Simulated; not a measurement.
# O8K6As2, PBE: a self-consistent calculation at fixed positions

Program: an electronic-structure code (development build), plane waves with its own PAW datasets. The cell is a known structure type with other elements put in, at an estimated volume. It was generated, and needn't be a real material.

## Input

Lengths are in Å, energies in eV and positions fractional. Keys for the starting density, mixing and convergence are left out.

```yaml
crystal:
  lattice:
    - [6.313256, 0.0, 0.0]
    - [-1.720308, 6.217975, 0.0]
    - [-0.843531, -1.811152, 7.211951]
  atoms:
    - { symbol: O, position: [0.0162, 0.1015, 0.2333] }
    - { symbol: O, position: [0.9838, 0.8985, 0.7667] }
    - { symbol: K, position: [0.1629, 0.768, 0.1675] }
    - { symbol: K, position: [0.8371, 0.232, 0.8325] }
    - { symbol: O, position: [0.1826, 0.5563, 0.4253] }
    - { symbol: O, position: [0.8174, 0.4437, 0.5747] }
    - { symbol: O, position: [0.7628, 0.4766, 0.147] }
    - { symbol: O, position: [0.2372, 0.5234, 0.853] }
    - { symbol: As, position: [0.83999, 0.29928, 0.31531] }
    - { symbol: As, position: [0.16001, 0.70072, 0.68469] }
    - { symbol: K, position: [0.3489, 0.2271, 0.5393] }
    - { symbol: K, position: [0.6511, 0.7729, 0.4607] }
    - { symbol: O, position: [0.5508, 0.0606, 0.2698] }
    - { symbol: O, position: [0.4492, 0.9394, 0.7302] }
    - { symbol: K, position: [0.3304, 0.226, 0.0241] }
    - { symbol: K, position: [0.6696, 0.774, 0.9759] }
kpoints:
  mp_grid: { grid: [3, 3, 3], shift: [0.5, 0.0, 0.0] }
magnetization:
  spin_polarized: false
scf:
  occupations: { method: methfessel_paxton, width: 0.12 }
  lower_state_search: "off"
hamiltonian:
  pseudopotentials: { kind: paw }
  xc: pbe
basis:
  ecutwfc: 420
```

## Result

- Free energy: -23480.5606 eV per cell, -1467.5350 eV per atom (its zero depends on the PAW datasets)
- Energy extrapolated to zero smearing: -23480.5606 eV per cell
- Valence electrons: 132
- k-points at the start of the run: 14
- Spin: not polarised

Electrons near each atom are the smooth valence density's integral over a sphere (radii in Å: O 0.95, K 1.40, As 1.40). The spheres may overlap, only waves up to 11 Å⁻¹ are summed, and the values aren't ionic charges.

| Atom | Electrons |
|---|---|
| O 1 | 5.54 |
| O 2 | 5.54 |
| K 3 | 7.92 |
| K 4 | 7.92 |
| O 5 | 5.52 |
| O 6 | 5.52 |
| O 7 | 5.55 |
| O 8 | 5.55 |
| As 9 | 14.26 |
| As 10 | 14.26 |
| K 11 | 7.88 |
| K 12 | 7.88 |
| O 13 | 5.55 |
| O 14 | 5.55 |
| K 15 | 7.89 |
| K 16 | 7.89 |

Long-wave Fourier components of the smooth valence density, as its integral over the cell times exp(-iG·r), in electrons:

| h k l | d, Å | Re | Im |
|---|---|---|---|
| 0 0 1 | 7.212 | -6.29 | 0.00 |
| 0 1 0 | 6.031 | -3.91 | 0.00 |
| 1 0 0 | 5.989 | 11.9 | 0.00 |
| 0 1 -1 | 5.306 | 25.1 | 0.00 |
| 1 -1 0 | 5.070 | -25.8 | 0.00 |
| 1 0 -1 | 5.069 | -18.0 | 0.00 |
| 1 -1 1 | 4.260 | 11.8 | 0.00 |
| 1 0 1 | 4.253 | 14.4 | 0.00 |
| 0 1 1 | 4.155 | -12.0 | 0.00 |
| 1 -1 -1 | 4.045 | 12.9 | 0.00 |
| 1 1 -1 | 3.735 | 17.4 | 0.00 |
| 1 1 0 | 3.730 | 2.55 | 0.00 |
| 0 0 2 | 3.606 | -15.7 | 0.00 |
| 0 1 -2 | 3.492 | -24.0 | 0.00 |

This state isn't known to be the ground state.
